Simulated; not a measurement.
# GaO2Cu, a composed functional: a self-consistent calculation at fixed positions

Program: an electronic-structure code (development build), plane waves with its own PAW datasets. The cell is strained, with displaced atoms. It was generated, and needn't be a real material.

## Input

Lengths are in Å, energies in eV and positions fractional. Keys for the starting density, mixing and convergence are left out.

```yaml
crystal:
  lattice:
    - [0.785996, -1.341277, -2.628823]
    - [0.017557, 1.588994, -2.64963]
    - [5.219165, 1.351348, 2.594493]
  atoms:
    - { symbol: Ga, position: [0.49428, 0.524075, 0.507867] }
    - { symbol: O, position: [0.113867, 0.077147, 0.327348] }
    - { symbol: O, position: [0.904334, 0.848464, 0.68232] }
    - { symbol: Cu, position: [0.995516, 0.998396, 0.996399], spin: 1.0 }
kpoints:
  mp_grid: { grid: [4, 4, 2], shift: [0, 0, 0] }
magnetization:
  spin_polarized: true
scf:
  occupations: { method: fermi_dirac }
hamiltonian:
  pseudopotentials: { kind: paw }
  xc: { preset: r2scan0, exx: 0.21 }
basis:
  ecutwfc: 500
```

## Result

The hybrid ran on the mesh above. Its free energy and density were then corrected to a 7×7×3 mesh, by adding the change that an r2SCAN run showed between the two meshes.

- Free energy: -11555.9132 eV per cell, -2888.9783 eV per atom (its zero depends on the PAW datasets)
- Valence electrons: 44
- k-points at the start of the run: 20
- Spin: collinear, with every site's spin moment under 0.01 μB

Electrons near each atom are the smooth valence density's integral over a sphere (radii in Å: Ga 1.40, O 0.95, Cu 1.40). The spheres may overlap, only waves up to 11 Å⁻¹ are summed, and the values aren't ionic charges.

| Atom | Electrons |
|---|---|
| Ga 1 | 12.63 |
| O 2 | 5.78 |
| O 3 | 5.83 |
| Cu 4 | 18.95 |

Long-wave Fourier components of the smooth valence density, as the integral over the cell of the density times exp(-iG·r), in electrons:

| h k l | d, Å | Re | Im |
|---|---|---|---|
| 0 0 1 | 5.732 | 1.18 | 1.09 |
| 0 0 2 | 2.866 | 17.7 | 0.13 |
| 1 1 -1 | 2.636 | 11.8 | 2.12 |
| 0 1 0 | 2.621 | 11.4 | 2.84 |
| 1 0 0 | 2.593 | 11.7 | -0.28 |
| 1 1 0 | 2.560 | 23.1 | -0.14 |
| 0 1 -1 | 2.530 | 23.5 | -0.45 |
| 1 0 -1 | 2.501 | 23.0 | 0.71 |
| 0 1 1 | 2.260 | 13.6 | -2.45 |
| 1 1 -2 | 2.258 | 14.0 | -1.73 |
| 1 0 1 | 2.245 | 13.8 | 1.10 |
| 1 1 1 | 2.122 | -1.52 | 1.02 |
| 0 1 -2 | 2.095 | -1.44 | -1.89 |
| 1 0 -2 | 2.077 | -1.52 | -1.20 |

This state isn't known to be the ground state.
